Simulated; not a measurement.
# HfRb2F6, a composed functional: a self-consistent calculation at fixed positions

Program: an electronic-structure code (development build), plane waves with its own PAW datasets. The cell is a known structure type with other elements put in, then strained and with its atoms displaced. It was generated, and needn't be a real material.

## Input

Lengths are in Å, energies in eV and positions fractional. Keys for the starting density, mixing and convergence are left out.

```yaml
crystal:
  lattice:
    - [3.328179, 5.591214, -0.008306]
    - [-3.191303, 5.512189, -0.089806]
    - [0.063771, -0.044323, 4.993185]
  atoms:
    - { symbol: Hf, position: [0.993976, 0.002661, 0.008511] }
    - { symbol: Rb, position: [0.332392, 0.332133, 0.692911] }
    - { symbol: Rb, position: [0.666595, 0.670763, 0.298547] }
    - { symbol: F, position: [0.161646, 0.673076, 0.194515] }
    - { symbol: F, position: [0.163979, 0.153869, 0.203428] }
    - { symbol: F, position: [0.678182, 0.14948, 0.193645] }
    - { symbol: F, position: [0.840105, 0.319853, 0.807479] }
    - { symbol: F, position: [0.319106, 0.841079, 0.805039] }
    - { symbol: F, position: [0.830329, 0.845729, 0.80024] }
kpoints:
  mp_grid: { grid: [3, 3, 4], shift: [0.0, 0.0, 0.0] }
magnetization:
  spin_polarized: false
scf:
  occupations: { method: fermi_dirac }
  lower_state_search: "off"
hamiltonian:
  pseudopotentials: { kind: paw }
  xc: { exchange: r2scan, correlation: pbesol }
basis:
  ecutwfc: 500
```

## Result

- Free energy: -27197.3353 eV per cell, -3021.9261 eV per atom (its zero depends on the PAW datasets)
- Energy extrapolated to zero smearing: -27197.3353 eV per cell
- Valence electrons: 86
- k-points at the start of the run: 19
- Spin: not polarised

Electrons near each atom are the smooth valence density's integral over a sphere (radii in Å: Hf 1.40, Rb 1.40, F 0.96). The spheres may overlap, only waves up to 11 Å⁻¹ are summed, and the values aren't ionic charges.

| Atom | Electrons |
|---|---|
| Hf 1 | 24.18 |
| Rb 2 | 7.44 |
| Rb 3 | 7.44 |
| F 4 | 6.75 |
| F 5 | 6.77 |
| F 6 | 6.77 |
| F 7 | 6.75 |
| F 8 | 6.75 |
| F 9 | 6.76 |

Long-wave Fourier components of the smooth valence density, as its integral over the cell times exp(-iG·r), in electrons:

| h k l | d, Å | Re | Im |
|---|---|---|---|
| 1 0 0 | 5.681 | 23.5 | 0.82 |
| 0 1 0 | 5.560 | 24.8 | -0.17 |
| 1 1 0 | 5.550 | 23.0 | 0.77 |
| 0 0 1 | 4.991 | 30.4 | -1.28 |
| 1 0 1 | 3.774 | 22.7 | 0.15 |
| 0 1 -1 | 3.773 | 23.8 | 1.06 |
| 1 1 -1 | 3.745 | 23.2 | 0.93 |
| 1 0 -1 | 3.726 | 24.1 | 2.25 |
| 1 1 1 | 3.678 | 24.4 | -0.22 |
| 0 1 1 | 3.658 | 23.2 | -1.17 |
| 1 -1 0 | 3.258 | 15.8 | 1.86 |
| 2 1 0 | 3.252 | 15.7 | 0.20 |
| 1 2 0 | 3.184 | 15.5 | 0.04 |
| 2 0 0 | 2.841 | -4.29 | 0.98 |

This state isn't known to be the ground state.
